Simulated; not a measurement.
# CsClO4, PBEsol: a self-consistent calculation at fixed positions

Program: an electronic-structure code (development build), plane waves with its own PAW datasets. The cell matches entry 1010572 of the Crystallography Open Database, at 1.034 times its volume per atom.

## Input

Lengths are in Å, energies in eV and positions fractional. Keys for the starting density, mixing and convergence are left out.

```yaml
crystal:
  lattice:
    - [0.0, 4.025244, 4.025244]
    - [4.025244, 0.0, 4.025244]
    - [4.025244, 4.025244, 0.0]
  atoms:
    - { symbol: Cs, position: [0.5, 0.5, 0.5] }
    - { symbol: Cl, position: [0.0, 0.0, 0.0] }
    - { symbol: O, position: [0.127, 0.127, 0.127] }
    - { symbol: O, position: [0.619, 0.127, 0.127] }
    - { symbol: O, position: [0.127, 0.127, 0.619] }
    - { symbol: O, position: [0.127, 0.619, 0.127] }
kpoints:
  mp_grid: { grid: [4, 4, 4], shift: [0.0, 0.0, 0.0] }
magnetization:
  spin_polarized: false
scf:
  occupations: { method: fermi_dirac }
  lower_state_search: "off"
hamiltonian:
  pseudopotentials: { kind: paw }
  xc: pbesol
basis:
  ecutwfc: 420
```

## Result

- Free energy: -8879.5808 eV per cell, -1479.9301 eV per atom (its zero depends on the PAW datasets)
- Energy extrapolated to zero smearing: -8879.5733 eV per cell
- Valence electrons: 40
- k-points at the start of the run: 8
- Spin: not polarised

Electrons near each atom are the smooth valence density's integral over a sphere (radii in Å: Cs 1.40, Cl 1.28, O 0.95). The spheres may overlap, only waves up to 11 Å⁻¹ are summed, and the values aren't ionic charges.

| Atom | Electrons |
|---|---|
| Cs 1 | 6.68 |
| Cl 2 | 6.85 |
| O 3 | 5.41 |
| O 4 | 5.41 |
| O 5 | 5.41 |
| O 6 | 5.41 |

Long-wave Fourier components of the smooth valence density, as its integral over the cell times exp(-iG·r), in electrons:

| h k l | d, Å | Re | Im |
|---|---|---|---|
| 0 0 1 | 4.648 | 6.50 | -7.76 |
| 0 1 0 | 4.648 | 6.50 | -7.76 |
| 1 0 0 | 4.648 | 6.50 | -7.76 |
| 1 1 1 | 4.648 | 6.50 | 7.76 |
| 0 1 1 | 4.025 | 8.57 | 0.00 |
| 1 0 1 | 4.025 | 8.57 | 0.00 |
| 1 1 0 | 4.025 | 8.57 | 0.00 |
| 0 1 -1 | 2.846 | 5.26 | 0.00 |
| 1 0 -1 | 2.846 | 5.26 | 0.00 |
| 1 1 2 | 2.846 | 5.26 | 0.00 |
| 1 2 1 | 2.846 | 5.26 | 0.00 |
| 1 -1 0 | 2.846 | 5.26 | 0.00 |
| 2 1 1 | 2.846 | 5.26 | 0.00 |
| 0 1 2 | 2.427 | -4.84 | -5.23 |

This state isn't known to be the ground state.
